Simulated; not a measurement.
# Gd2Mn2Si2, PBE: a self-consistent calculation at fixed positions

Program: an electronic-structure code (development build), plane waves with its own PAW datasets. The cell is strained, with displaced atoms. It was generated, and needn't be a real material.

## Input

Lengths are in Å, energies in eV and positions fractional. Keys for the starting density, mixing and convergence are left out.

```yaml
crystal:
  lattice:
    - [3.95807, -0.0423, -0.055797]
    - [-0.0423, 3.956991, 0.028872]
    - [-0.099478, 0.051475, 7.185097]
  atoms:
    - { symbol: Gd, position: [0.234933, 0.237155, 0.658203] }
    - { symbol: Gd, position: [0.752231, 0.738412, 0.338529] }
    - { symbol: Mn, position: [0.752384, 0.251121, 0.003951] }
    - { symbol: Mn, position: [0.249784, 0.7591, 0.99536] }
    - { symbol: Si, position: [0.234893, 0.253863, 0.216559] }
    - { symbol: Si, position: [0.738152, 0.735701, 0.775612] }
  symmetry: { detect: false, time_reversal: true }
kpoints:
  mp_grid: { grid: [5, 5, 3], shift: [0.0, 0.0, 0.5] }
magnetization:
  spin_polarized: true
scf:
  occupations: { method: fermi_dirac, width: 0.0323 }
  lower_state_search: "off"
hamiltonian:
  pseudopotentials: { kind: paw }
  xc: pbe
basis:
  ecutwfc: 420
```

## Result

- Free energy: -27736.8782 eV per cell, -4622.8130 eV per atom (its zero depends on the PAW datasets)
- Energy extrapolated to zero smearing: -27736.8700 eV per cell
- Valence electrons: 74
- k-points at the start of the run: 38
- Spin: collinear
- Total spin moment of the cell: about -15.2 μB

Electrons near each atom are the smooth valence density's integral over a sphere (radii in Å: Gd 1.40, Mn 1.40, Si 1.40). The spheres may overlap, only waves up to 11 Å⁻¹ are summed, and the values aren't ionic charges. The spin moments are the program's own, from other spheres that don't overlap.

| Atom | Electrons | Spin moment, μB |
|---|---|---|
| Gd 1 | 15.81 | -7.12 |
| Gd 2 | 15.81 | -7.12 |
| Mn 3 | 14.52 | -2.77 |
| Mn 4 | 14.51 | 2.77 |
| Si 5 | 3.60 | 0.03 |
| Si 6 | 3.56 | 0.03 |

Long-wave Fourier components of the smooth valence density, as its integral over the cell times exp(-iG·r), in electrons:

| h k l | d, Å | Re | Im |
|---|---|---|---|
| 0 0 1 | 7.182 | 11.9 | -0.09 |
| 1 0 0 | 3.956 | 1.62 | 0.08 |
| 0 1 0 | 3.956 | 0.47 | -0.05 |
| 0 0 2 | 3.591 | 9.44 | -0.28 |
| 1 0 -1 | 3.507 | -17.7 | -0.44 |
| 0 1 1 | 3.486 | 16.4 | 1.57 |
| 0 1 -1 | 3.445 | -15.4 | -1.30 |
| 1 0 1 | 3.425 | 16.6 | 0.57 |
| 1 -1 0 | 2.827 | 1.53 | -1.12 |
| 1 1 0 | 2.768 | -1.12 | -3.24 |
| 1 0 -2 | 2.696 | 16.2 | 0.36 |
| 0 1 2 | 2.678 | -17.9 | -1.68 |
| 1 -1 -1 | 2.658 | -28.2 | -0.02 |
| 0 1 -2 | 2.641 | 18.7 | 0.88 |

This state isn't known to be the ground state.
